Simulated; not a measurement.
# Pt4Sn3RhHf4, r2SCAN: a self-consistent calculation at fixed positions

Program: an electronic-structure code (development build), plane waves with its own PAW datasets. The cell is a crystal's, with a point defect. It was generated, and needn't be a real material.

## Input

Lengths are in Å, energies in eV and positions fractional. Keys for the starting density, mixing and convergence are left out.

```yaml
crystal:
  lattice:
    - [-3.061765, -0.043196, 3.150323]
    - [3.111137, -6.378892, 3.286087]
    - [3.20154, 6.382902, 3.203706]
  atoms:
    - { symbol: Pt, position: [0.997082, 0.22712, 0.730927] }
    - { symbol: Pt, position: [0.012094, 0.738355, 0.243085] }
    - { symbol: Pt, position: [0.518996, 0.268563, 0.247203] }
    - { symbol: Pt, position: [0.476146, 0.747061, 0.745073] }
    - { symbol: Sn, position: [0.015253, 0.017866, 0.025673] }
    - { symbol: Rh, position: [0.000315, 0.523065, 0.50339] }
    - { symbol: Sn, position: [0.526691, 0.011659, 0.506469] }
    - { symbol: Sn, position: [0.515296, 0.494237, 0.9929] }
    - { symbol: Hf, position: [0.002562, 0.12747, 0.366783] }
    - { symbol: Hf, position: [0.982471, 0.63154, 0.880794] }
    - { symbol: Hf, position: [0.493117, 0.119939, 0.886134] }
    - { symbol: Hf, position: [0.489683, 0.638281, 0.389214] }
kpoints:
  mp_grid: { grid: [4, 3, 3], shift: [0.0, 0.5, 0.5] }
magnetization:
  spin_polarized: false
scf:
  occupations: { method: gaussian, width: 0.0132 }
  lower_state_search: "off"
hamiltonian:
  pseudopotentials: { kind: paw }
  xc: r2scan
basis:
  ecutwfc: 500
```

## Result

- Free energy: -137613.2600 eV per cell, -11467.7717 eV per atom (its zero depends on the PAW datasets)
- Energy extrapolated to zero smearing: -137613.2597 eV per cell
- Valence electrons: 235
- k-points at the start of the run: 19
- Spin: not polarised

Electrons near each atom are the smooth valence density's integral over a sphere (radii in Å: Pt 1.40, Sn 1.40, Rh 1.40, Hf 1.40). The spheres may overlap, only waves up to 11 Å⁻¹ are summed, and the values aren't ionic charges.

| Atom | Electrons |
|---|---|
| Pt 1 | 17.02 |
| Pt 2 | 17.09 |
| Pt 3 | 17.07 |
| Pt 4 | 17.09 |
| Sn 5 | 12.65 |
| Rh 6 | 16.21 |
| Sn 7 | 12.52 |
| Sn 8 | 12.49 |
| Hf 9 | 24.20 |
| Hf 10 | 24.11 |
| Hf 11 | 24.22 |
| Hf 12 | 24.19 |

Long-wave Fourier components of the smooth valence density, as its integral over the cell times exp(-iG·r), in electrons:

| h k l | d, Å | Re | Im |
|---|---|---|---|
| 0 0 1 | 7.386 | -3.53 | -1.85 |
| 0 1 0 | 7.377 | -1.65 | 2.04 |
| 0 1 -1 | 6.380 | 7.07 | -3.93 |
| 0 1 1 | 4.525 | 1.82 | -2.33 |
| 1 0 0 | 4.391 | 3.34 | 0.20 |
| 0 1 -2 | 3.851 | -1.42 | 5.01 |
| 0 2 -1 | 3.848 | -3.07 | 0.91 |
| 1 1 0 | 3.831 | 2.03 | -1.19 |
| 1 0 1 | 3.794 | -2.58 | -3.18 |
| 1 0 -1 | 3.755 | -2.64 | 4.31 |
| 1 -1 0 | 3.718 | -4.61 | -2.27 |
| 0 0 2 | 3.693 | -4.62 | 68.5 |
| 0 2 0 | 3.689 | -14.1 | -87.0 |
| 1 1 -1 | 3.650 | -14.5 | 73.8 |

This state isn't known to be the ground state.
